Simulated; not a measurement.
# Te2Cu3O6Br2, PBE: a self-consistent calculation at fixed positions

Program: an electronic-structure code (development build), plane waves with its own PAW datasets. The cell is a slab in vacuum. It was generated, and needn't be a real material.

## Input

Lengths are in Å, energies in eV and positions fractional. Keys for the starting density, mixing and convergence are left out.

```yaml
crystal:
  lattice:
    - [5.7543, 0.0, 0.0]
    - [2.13506, 5.338759, 0.0]
    - [0.0, 0.0, 23.73025268]
  atoms:
    - { symbol: Te, position: [0.877467, 0.836004, 0.59104468] }
    - { symbol: Te, position: [0.397491, 0.380906, 0.41628454] }
    - { symbol: Cu, position: [0.25601, 0.262286, 0.5443321] }
    - { symbol: Cu, position: [0.029452, 0.98618, 0.45356334] }
    - { symbol: O, position: [0.551109, 0.947676, 0.54523888] }
    - { symbol: O, position: [0.284624, 0.698114, 0.45843749] }
    - { symbol: O, position: [0.711267, 0.329655, 0.45371398] }
    - { symbol: O, position: [0.951635, 0.585364, 0.53794713] }
    - { symbol: Cu, position: [0.623766, 0.640259, 0.49067387] }
    - { symbol: O, position: [0.220587, 0.218307, 0.46303828] }
    - { symbol: O, position: [0.056462, 0.992859, 0.5410812] }
    - { symbol: Br, position: [0.441443, 0.40696, 0.61871261] }
    - { symbol: Br, position: [0.838356, 0.812538, 0.38128739] }
kpoints:
  mp_grid: { grid: [4, 4, 1], shift: [0.0, 0.5, 0.0] }
magnetization:
  spin_polarized: false
scf:
  occupations: { method: fermi_dirac }
hamiltonian:
  pseudopotentials: { kind: paw }
  xc: pbe
basis:
  ecutwfc: 420
efield:
  axis: 3
  dipole_correction: true
```

## Result

- Free energy: -42799.1042 eV per cell, -3292.2388 eV per atom (its zero depends on the PAW datasets)
- Energy extrapolated to zero smearing: -42799.0199 eV per cell
- Valence electrons: 139
- k-points at the start of the run: 8
- Spin: not polarised

Electrons near each atom are the smooth valence density's integral over a sphere (radii in Å: Te 1.40, Cu 1.40, O 0.95, Br 1.40). The spheres may overlap, only waves up to 11 Å⁻¹ are summed, and the values aren't ionic charges.

| Atom | Electrons |
|---|---|
| Te 1 | 14.41 |
| Te 2 | 14.38 |
| Cu 3 | 18.76 |
| Cu 4 | 19.02 |
| O 5 | 5.59 |
| O 6 | 5.73 |
| O 7 | 5.68 |
| O 8 | 5.73 |
| Cu 9 | 18.70 |
| O 10 | 5.67 |
| O 11 | 5.60 |
| Br 12 | 6.05 |
| Br 13 | 6.04 |

Long-wave Fourier components of the smooth valence density, as its integral over the cell times exp(-iG·r), in electrons:

| h k l | d, Å | Re | Im |
|---|---|---|---|
| 0 0 1 | 23.730 | -127 | -0.74 |
| 0 0 2 | 11.865 | 95.3 | 1.95 |
| 0 0 3 | 7.910 | -56.3 | -3.73 |
| 0 0 4 | 5.933 | 21.8 | 5.78 |
| 1 0 0 | 5.343 | 4.49 | -8.39 |
| 0 1 0 | 5.339 | 2.37 | 1.70 |
| 1 0 1 | 5.212 | -5.50 | 10.6 |
| 1 0 -1 | 5.212 | -3.05 | 6.61 |
| 0 1 1 | 5.209 | -4.02 | 0.76 |
| 0 1 -1 | 5.209 | -0.91 | -3.11 |
| 1 0 2 | 4.872 | 5.87 | -12.9 |
| 1 0 -2 | 4.872 | 1.00 | -4.53 |
| 0 1 2 | 4.869 | 5.49 | -3.85 |
| 0 1 -2 | 4.869 | -0.68 | 4.13 |

This state isn't known to be the ground state.
